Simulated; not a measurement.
# CsP3Zn4, LDA: a self-consistent calculation at fixed positions

Program: an electronic-structure code (development build), plane waves with its own PAW datasets. The cell is strained, with displaced atoms. It was generated, and needn't be a real material.

## Input

Lengths are in Å, energies in eV and positions fractional. Keys for the starting density, mixing and convergence are left out.

```yaml
crystal:
  lattice:
    - [4.193576, 0.025869, -0.014423]
    - [0.025869, 4.044909, -0.017141]
    - [-0.036479, -0.043353, 10.255345]
  atoms:
    - { symbol: Cs, position: [0.004373, 0.994036, 0.491446] }
    - { symbol: P, position: [0.501267, 0.501066, 0.278403] }
    - { symbol: P, position: [0.540616, 0.488684, 0.725769] }
    - { symbol: P, position: [0.01955, 0.98689, 0.99903] }
    - { symbol: Zn, position: [0.998652, 0.492876, 0.158121] }
    - { symbol: Zn, position: [0.524547, 0.980588, 0.14187] }
    - { symbol: Zn, position: [0.989202, 0.516502, 0.839472] }
    - { symbol: Zn, position: [0.52579, 0.973081, 0.841148] }
kpoints:
  mp_grid: { grid: [4, 5, 2], shift: [0.0, 0.5, 0.0] }
magnetization:
  spin_polarized: false
scf:
  occupations: { method: fermi_dirac, width: 0.0306 }
  lower_state_search: "off"
hamiltonian:
  pseudopotentials: { kind: paw }
  xc: lda
basis:
  ecutwfc: 420
```

## Result

- Free energy: -20669.7793 eV per cell, -2583.7224 eV per atom (its zero depends on the PAW datasets)
- Energy extrapolated to zero smearing: -20669.7790 eV per cell
- Valence electrons: 72
- k-points at the start of the run: 22
- Spin: not polarised

Electrons near each atom are the smooth valence density's integral over a sphere (radii in Å: Cs 1.40, P 1.39, Zn 1.40). The spheres may overlap, only waves up to 11 Å⁻¹ are summed, and the values aren't ionic charges.

| Atom | Electrons |
|---|---|
| Cs 1 | 6.67 |
| P 2 | 4.50 |
| P 3 | 4.65 |
| P 4 | 4.61 |
| Zn 5 | 11.31 |
| Zn 6 | 11.32 |
| Zn 7 | 11.42 |
| Zn 8 | 11.43 |

Long-wave Fourier components of the smooth valence density, as its integral over the cell times exp(-iG·r), in electrons:

| h k l | d, Å | Re | Im |
|---|---|---|---|
| 0 0 1 | 10.255 | 21.0 | 0.42 |
| 0 0 2 | 5.127 | -12.6 | 0.03 |
| 1 0 0 | 4.193 | 2.01 | 4.14 |
| 0 1 0 | 4.045 | 1.51 | 3.60 |
| 1 0 -1 | 3.891 | -0.21 | 2.46 |
| 1 0 1 | 3.872 | -2.87 | 1.14 |
| 0 1 -1 | 3.773 | 1.40 | 1.70 |
| 0 1 1 | 3.752 | -1.39 | 2.19 |
| 0 0 3 | 3.418 | -33.9 | -3.77 |
| 1 0 -2 | 3.257 | 7.91 | -2.79 |
| 1 0 2 | 3.235 | 7.21 | -1.32 |
| 0 1 -2 | 3.189 | 12.6 | -0.44 |
| 0 1 2 | 3.163 | 9.40 | -0.85 |
| 1 1 0 | 2.929 | -25.2 | -0.34 |

This state isn't known to be the ground state.
